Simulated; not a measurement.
# Sn5Cu6Yb3P, PBE: a self-consistent calculation at fixed positions

Program: an electronic-structure code (development build), plane waves with its own PAW datasets. The cell is a crystal's, with a point defect. It was generated, and needn't be a real material.

## Input

Lengths are in Å, energies in eV and positions fractional. Keys for the starting density, mixing and convergence are left out.

```yaml
crystal:
  lattice:
    - [-2.417164, 5.314823, 6.646944]
    - [4.595273, -0.006661, -0.076243]
    - [2.402156, 5.2288, -6.5861]
  atoms:
    - { symbol: Sn, position: [0.678772, 0.320259, 0.020692] }
    - { symbol: Sn, position: [0.979991, 0.327939, 0.329102] }
    - { symbol: Sn, position: [0.33122, 0.681146, 0.978842] }
    - { symbol: Sn, position: [0.022845, 0.657688, 0.675405] }
    - { symbol: Cu, position: [0.701184, 0.509897, 0.694476] }
    - { symbol: Cu, position: [0.307572, 0.510057, 0.303671] }
    - { symbol: Yb, position: [0.312086, 0.315219, 0.694863] }
    - { symbol: Yb, position: [0.692519, 0.701799, 0.31041] }
    - { symbol: Sn, position: [0.496258, 0.983042, 0.50237] }
    - { symbol: Cu, position: [0.398469, 0.115224, 0.156] }
    - { symbol: Cu, position: [0.825327, 0.109785, 0.591162] }
    - { symbol: Cu, position: [0.597033, 0.880107, 0.834186] }
    - { symbol: Cu, position: [0.16108, 0.866055, 0.394899] }
    - { symbol: Yb, position: [0.986621, 0.989658, 0.996511] }
    - { symbol: P, position: [0.737706, 0.919418, 0.039266] }
kpoints:
  mp_grid: { grid: [2, 4, 3], shift: [0.0, 0.5, 0.5] }
magnetization:
  spin_polarized: false
scf:
  occupations: { method: fermi_dirac }
  lower_state_search: "off"
hamiltonian:
  pseudopotentials: { kind: paw }
  xc: pbe
basis:
  ecutwfc: 420
```

## Result

- Free energy: -112011.3237 eV per cell, -7467.4216 eV per atom (its zero depends on the PAW datasets)
- Energy extrapolated to zero smearing: -112011.1207 eV per cell
- Valence electrons: 261
- k-points at the start of the run: 12
- Spin: not polarised

Electrons near each atom are the smooth valence density's integral over a sphere (radii in Å: Sn 1.40, Cu 1.40, Yb 1.40, P 1.39). The spheres may overlap, only waves up to 11 Å⁻¹ are summed, and the values aren't ionic charges.

| Atom | Electrons |
|---|---|
| Sn 1 | 12.74 |
| Sn 2 | 12.24 |
| Sn 3 | 12.26 |
| Sn 4 | 12.21 |
| Cu 5 | 18.32 |
| Cu 6 | 18.29 |
| Yb 7 | 21.95 |
| Yb 8 | 22.13 |
| Sn 9 | 12.25 |
| Cu 10 | 18.37 |
| Cu 11 | 18.38 |
| Cu 12 | 19.03 |
| Cu 13 | 18.37 |
| Yb 14 | 22.18 |
| P 15 | 6.32 |

Long-wave Fourier components of the smooth valence density, as its integral over the cell times exp(-iG·r), in electrons:

| h k l | d, Å | Re | Im |
|---|---|---|---|
| 1 0 0 | 8.273 | -17.3 | 7.04 |
| 0 0 1 | 8.179 | -11.2 | -0.74 |
| 1 0 -1 | 6.575 | 13.8 | 4.75 |
| 1 0 1 | 5.271 | -31.6 | 1.47 |
| 1 -1 -1 | 4.383 | 13.0 | -1.39 |
| 0 1 0 | 4.292 | 14.8 | 8.49 |
| 1 -1 0 | 4.215 | 19.3 | 7.25 |
| 0 1 1 | 4.207 | 27.6 | -3.15 |
| 2 0 0 | 4.137 | -25.9 | 4.82 |
| 0 0 2 | 4.090 | -17.3 | 0.17 |
| 2 0 -1 | 4.065 | 15.6 | 3.23 |
| 1 0 -2 | 4.031 | 14.3 | 3.63 |
| 2 -1 -1 | 3.607 | 1.77 | -0.17 |
| 1 -1 -2 | 3.587 | 3.84 | 2.62 |

This state isn't known to be the ground state.
